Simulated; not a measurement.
# YPd2Si2, a composed functional: a self-consistent calculation at fixed positions

Program: an electronic-structure code (development build), plane waves with its own PAW datasets. The cell matches entry 1539347 of the Crystallography Open Database, at 0.986 times its volume per atom.

## Input

Lengths are in Å, energies in eV and positions fractional. Keys for the starting density, mixing and convergence are left out.

```yaml
crystal:
  lattice:
    - [-2.05250214, 2.05250214, 4.89714572]
    - [2.05250214, -2.05250214, 4.89714572]
    - [2.05250214, 2.05250214, -4.89714572]
  atoms:
    - { symbol: "Y", position: [0.0, 0.0, 0.0] }
    - { symbol: Pd, position: [0.75, 0.25, 0.5] }
    - { symbol: Pd, position: [0.25, 0.75, 0.5] }
    - { symbol: Si, position: [0.375, 0.375, 0.0] }
    - { symbol: Si, position: [0.625, 0.625, 0.0] }
kpoints:
  mp_grid: { grid: [5, 5, 6], shift: [0.0, 0.0, 0.0] }
magnetization:
  spin_polarized: false
scf:
  occupations: { method: fermi_dirac }
  lower_state_search: "off"
hamiltonian:
  pseudopotentials: { kind: paw }
  xc:
    exchange: { pbe: { weight: 1.0, kappa: 0.918, mu: 0.2229 } }
    correlation: pbe
basis:
  ecutwfc: 420
```

## Result

- Free energy: -19085.8362 eV per cell, -3817.1672 eV per atom (its zero depends on the PAW datasets)
- Energy extrapolated to zero smearing: -19085.7965 eV per cell
- Valence electrons: 55
- k-points at the start of the run: 48
- Spin: not polarised

Electrons near each atom are the smooth valence density's integral over a sphere (radii in Å: Y 1.40, Pd 1.40, Si 1.40). The spheres may overlap, only waves up to 11 Å⁻¹ are summed, and the values aren't ionic charges.

| Atom | Electrons |
|---|---|
| Y 1 | 8.85 |
| Pd 2 | 17.70 |
| Pd 3 | 17.70 |
| Si 4 | 3.83 |
| Si 5 | 3.83 |

Long-wave Fourier components of the smooth valence density, as its integral over the cell times exp(-iG·r), in electrons:

| h k l | d, Å | Re | Im |
|---|---|---|---|
| 1 1 -1 | 4.897 | -22.2 | 0.00 |
| 0 1 0 | 3.786 | 4.03 | 0.00 |
| 0 1 -1 | 3.786 | 4.03 | 0.00 |
| 1 0 0 | 3.786 | 4.03 | 0.00 |
| 1 0 -1 | 3.786 | 4.03 | 0.00 |
| 0 0 1 | 2.903 | -15.8 | 0.00 |
| 1 -1 0 | 2.903 | -15.8 | 0.00 |
| 1 2 -2 | 2.555 | 5.07 | 0.00 |
| 1 2 -1 | 2.555 | 5.07 | 0.00 |
| 2 1 -2 | 2.555 | 5.07 | 0.00 |
| 2 1 -1 | 2.555 | 5.07 | 0.00 |
| 0 2 -1 | 2.497 | 23.7 | 0.00 |
| 1 1 0 | 2.497 | 23.7 | 0.00 |
| 1 1 -2 | 2.497 | 23.7 | 0.00 |

This state isn't known to be the ground state.
